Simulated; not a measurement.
# CrAl15N16, r2SCAN: a self-consistent calculation at fixed positions

Program: an electronic-structure code (development build), plane waves with its own PAW datasets. The cell is a crystal's, with a point defect. It was generated, and needn't be a real material.

## Input

Lengths are in Å, energies in eV and positions fractional. Keys for the starting density, mixing and convergence are left out.

```yaml
crystal:
  lattice:
    - [6.24084523, 0.0, 0.0]
    - [-3.12042262, 5.40473051, 0.0]
    - [0.0, 0.0, 10.07896505]
  atoms:
    - { symbol: Cr, position: [0.166666667, 0.833333333, 0.0], spin: 1.0 }
    - { symbol: Al, position: [0.166666667, 0.833333333, 0.5] }
    - { symbol: Al, position: [0.166666667, 0.333333333, 0.0] }
    - { symbol: Al, position: [0.166666667, 0.333333333, 0.5] }
    - { symbol: Al, position: [0.666666667, 0.833333333, 0.0] }
    - { symbol: Al, position: [0.666666667, 0.833333333, 0.5] }
    - { symbol: Al, position: [0.666666667, 0.333333333, 0.0] }
    - { symbol: Al, position: [0.666666667, 0.333333333, 0.5] }
    - { symbol: Al, position: [0.333333333, 0.666666667, 0.25] }
    - { symbol: Al, position: [0.333333333, 0.666666667, 0.75] }
    - { symbol: Al, position: [0.333333333, 0.166666667, 0.25] }
    - { symbol: Al, position: [0.333333333, 0.166666667, 0.75] }
    - { symbol: Al, position: [0.833333333, 0.666666667, 0.25] }
    - { symbol: Al, position: [0.833333333, 0.666666667, 0.75] }
    - { symbol: Al, position: [0.833333333, 0.166666667, 0.25] }
    - { symbol: Al, position: [0.833333333, 0.166666667, 0.75] }
    - { symbol: "N", position: [0.166666667, 0.833333333, 0.1895] }
    - { symbol: "N", position: [0.166666667, 0.833333333, 0.6895] }
    - { symbol: "N", position: [0.166666667, 0.333333333, 0.1895] }
    - { symbol: "N", position: [0.166666667, 0.333333333, 0.6895] }
    - { symbol: "N", position: [0.666666667, 0.833333333, 0.1895] }
    - { symbol: "N", position: [0.666666667, 0.833333333, 0.6895] }
    - { symbol: "N", position: [0.666666667, 0.333333333, 0.1895] }
    - { symbol: "N", position: [0.666666667, 0.333333333, 0.6895] }
    - { symbol: "N", position: [0.333333333, 0.666666667, 0.4395] }
    - { symbol: "N", position: [0.333333333, 0.666666667, 0.9395] }
    - { symbol: "N", position: [0.333333333, 0.166666667, 0.4395] }
    - { symbol: "N", position: [0.333333333, 0.166666667, 0.9395] }
    - { symbol: "N", position: [0.833333333, 0.666666667, 0.4395] }
    - { symbol: "N", position: [0.833333333, 0.666666667, 0.9395] }
    - { symbol: "N", position: [0.833333333, 0.166666667, 0.4395] }
    - { symbol: "N", position: [0.833333333, 0.166666667, 0.9395] }
kpoints:
  mp_grid: { grid: [4, 4, 2], shift: [0.0, 0.0, 0.5] }
magnetization:
  spin_polarized: true
scf:
  occupations: { method: gaussian, width: 0.0872 }
hamiltonian:
  pseudopotentials: { kind: paw }
  xc: r2scan
basis:
  ecutwfc: 500
total_charge: 2
```

## Result

- Free energy: -17710.9650 eV per cell, -553.4677 eV per atom (its zero depends on the PAW datasets)
- Energy extrapolated to zero smearing: -17710.9449 eV per cell
- Valence electrons: 137
- k-points at the start of the run: 5
- Spin: collinear
- Total spin moment of the cell: about 1.2 μB

Electrons near each atom are the smooth valence density's integral over a sphere (radii in Å: Cr 1.40, Al 1.40, N 1.02). The spheres may overlap, only waves up to 11 Å⁻¹ are summed, and the values aren't ionic charges. The spin moments are the program's own, from other spheres that don't overlap.

| Atom | Electrons | Spin moment, μB |
|---|---|---|
| Cr 1 | 14.14 | 1.44 |
| Al 2 | 3.28 | 0.00 |
| Al 3 | 3.27 | 0.00 |
| Al 4 | 3.28 | 0.00 |
| Al 5 | 3.27 | 0.00 |
| Al 6 | 3.28 | 0.00 |
| Al 7 | 3.27 | 0.00 |
| Al 8 | 3.28 | 0.00 |
| Al 9 | 3.28 | 0.00 |
| Al 10 | 3.29 | 0.00 |
| Al 11 | 3.28 | 0.00 |
| Al 12 | 3.29 | 0.00 |
| Al 13 | 3.28 | 0.00 |
| Al 14 | 3.29 | 0.00 |
| Al 15 | 3.29 | 0.00 |
| Al 16 | 3.30 | 0.00 |
| N 17 | 5.12 | -0.06 |
| N 18 | 5.16 | -0.01 |
| N 19 | 5.16 | -0.01 |
| N 20 | 5.15 | -0.02 |
| N 21 | 5.16 | -0.01 |
| N 22 | 5.15 | -0.02 |
| N 23 | 5.16 | -0.01 |
| N 24 | 5.15 | -0.02 |
| N 25 | 5.15 | -0.03 |
| N 26 | 5.13 | -0.05 |
| N 27 | 5.15 | -0.03 |
| N 28 | 5.13 | -0.05 |
| N 29 | 5.15 | -0.03 |
| N 30 | 5.13 | -0.05 |
| N 31 | 5.15 | -0.03 |
| N 32 | 5.16 | -0.01 |

Long-wave Fourier components of the smooth valence density, as its integral over the cell times exp(-iG·r), in electrons:

| h k l | d, Å | Re | Im |
|---|---|---|---|
| 0 0 1 | 10.079 | 10.6 | -0.01 |
| 0 1 0 | 5.405 | 5.13 | 8.67 |
| 1 0 0 | 5.405 | 5.13 | -8.67 |
| 1 -1 0 | 5.405 | -5.13 | -8.67 |
| 0 0 2 | 5.040 | 9.93 | -0.18 |
| 0 1 1 | 4.763 | 4.98 | 8.65 |
| 0 1 -1 | 4.763 | 5.12 | 8.47 |
| 1 0 1 | 4.763 | 5.12 | -8.47 |
| 1 0 -1 | 4.763 | 4.98 | -8.65 |
| 1 -1 1 | 4.763 | -4.98 | -8.65 |
| 1 -1 -1 | 4.763 | -5.12 | -8.47 |
| 0 1 2 | 3.686 | 4.82 | 8.28 |
| 0 1 -2 | 3.686 | 4.81 | 8.08 |
| 1 0 2 | 3.686 | 4.81 | -8.08 |

This state isn't known to be the ground state.
